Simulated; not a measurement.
# InHgCl6Cs2, r2SCAN: a self-consistent calculation at fixed positions

Program: an electronic-structure code (development build), plane waves with its own PAW datasets. The cell is a known structure type with other elements put in, at an estimated volume. It was generated, and needn't be a real material.

## Input

Lengths are in Å, energies in eV and positions fractional. Keys for the starting density, mixing and convergence are left out.

```yaml
crystal:
  lattice:
    - [0.0, 7.510762, 0.0]
    - [7.510762, 0.0, 0.0]
    - [3.755381, 3.755381, -5.494619]
  atoms:
    - { symbol: In, position: [0.0, 0.0, 0.0] }
    - { symbol: Hg, position: [0.5, 0.5, 0.0] }
    - { symbol: Cl, position: [0.288, 0.288, 0.424] }
    - { symbol: Cl, position: [0.712, 0.712, 0.576] }
    - { symbol: Cs, position: [0.75, 0.25, 0.5] }
    - { symbol: Cs, position: [0.25, 0.75, 0.5] }
    - { symbol: Cl, position: [0.218, 0.218, 0.0] }
    - { symbol: Cl, position: [0.218, 0.782, 0.0] }
    - { symbol: Cl, position: [0.782, 0.782, 0.0] }
    - { symbol: Cl, position: [0.782, 0.218, 0.0] }
kpoints:
  mp_grid: { grid: [3, 3, 4], shift: [0.0, 0.0, 0.5] }
magnetization:
  spin_polarized: false
scf:
  occupations: { method: fermi_dirac, width: 0.0442 }
  lower_state_search: "off"
hamiltonian:
  pseudopotentials: { kind: paw }
  xc: r2scan
basis:
  ecutwfc: 500
```

## Result

- Free energy: -37326.7355 eV per cell, -3732.6736 eV per atom (its zero depends on the PAW datasets)
- Energy extrapolated to zero smearing: -37326.7272 eV per cell
- Valence electrons: 93
- k-points at the start of the run: 12
- Spin: not polarised

Electrons near each atom are the smooth valence density's integral over a sphere (radii in Å: In 1.40, Hg 1.40, Cl 1.28, Cs 1.40). The spheres may overlap, only waves up to 11 Å⁻¹ are summed, and the values aren't ionic charges.

| Atom | Electrons |
|---|---|
| In 1 | 11.71 |
| Hg 2 | 18.68 |
| Cl 3 | 6.28 |
| Cl 4 | 6.28 |
| Cs 5 | 6.67 |
| Cs 6 | 6.67 |
| Cl 7 | 6.30 |
| Cl 8 | 6.30 |
| Cl 9 | 6.30 |
| Cl 10 | 6.30 |

Long-wave Fourier components of the smooth valence density, as its integral over the cell times exp(-iG·r), in electrons:

| h k l | d, Å | Re | Im |
|---|---|---|---|
| 0 1 0 | 6.201 | -4.65 | 0.00 |
| 1 0 0 | 6.201 | -4.65 | 0.00 |
| 0 1 1 | 6.201 | -4.65 | 0.00 |
| 1 0 1 | 6.201 | -4.65 | 0.00 |
| 0 0 1 | 5.495 | 28.2 | 0.00 |
| 1 1 1 | 5.311 | 27.6 | 0.00 |
| 1 -1 0 | 5.311 | 27.5 | 0.00 |
| 1 1 0 | 3.819 | 24.8 | 0.00 |
| 1 -1 1 | 3.819 | 24.8 | 0.00 |
| 1 -1 -1 | 3.819 | 24.8 | 0.00 |
| 1 1 2 | 3.819 | 24.8 | 0.00 |
| 0 2 1 | 3.755 | 24.2 | 0.00 |
| 2 0 1 | 3.755 | 24.2 | 0.00 |
| 0 1 -1 | 3.292 | 3.15 | 0.00 |

This state isn't known to be the ground state.
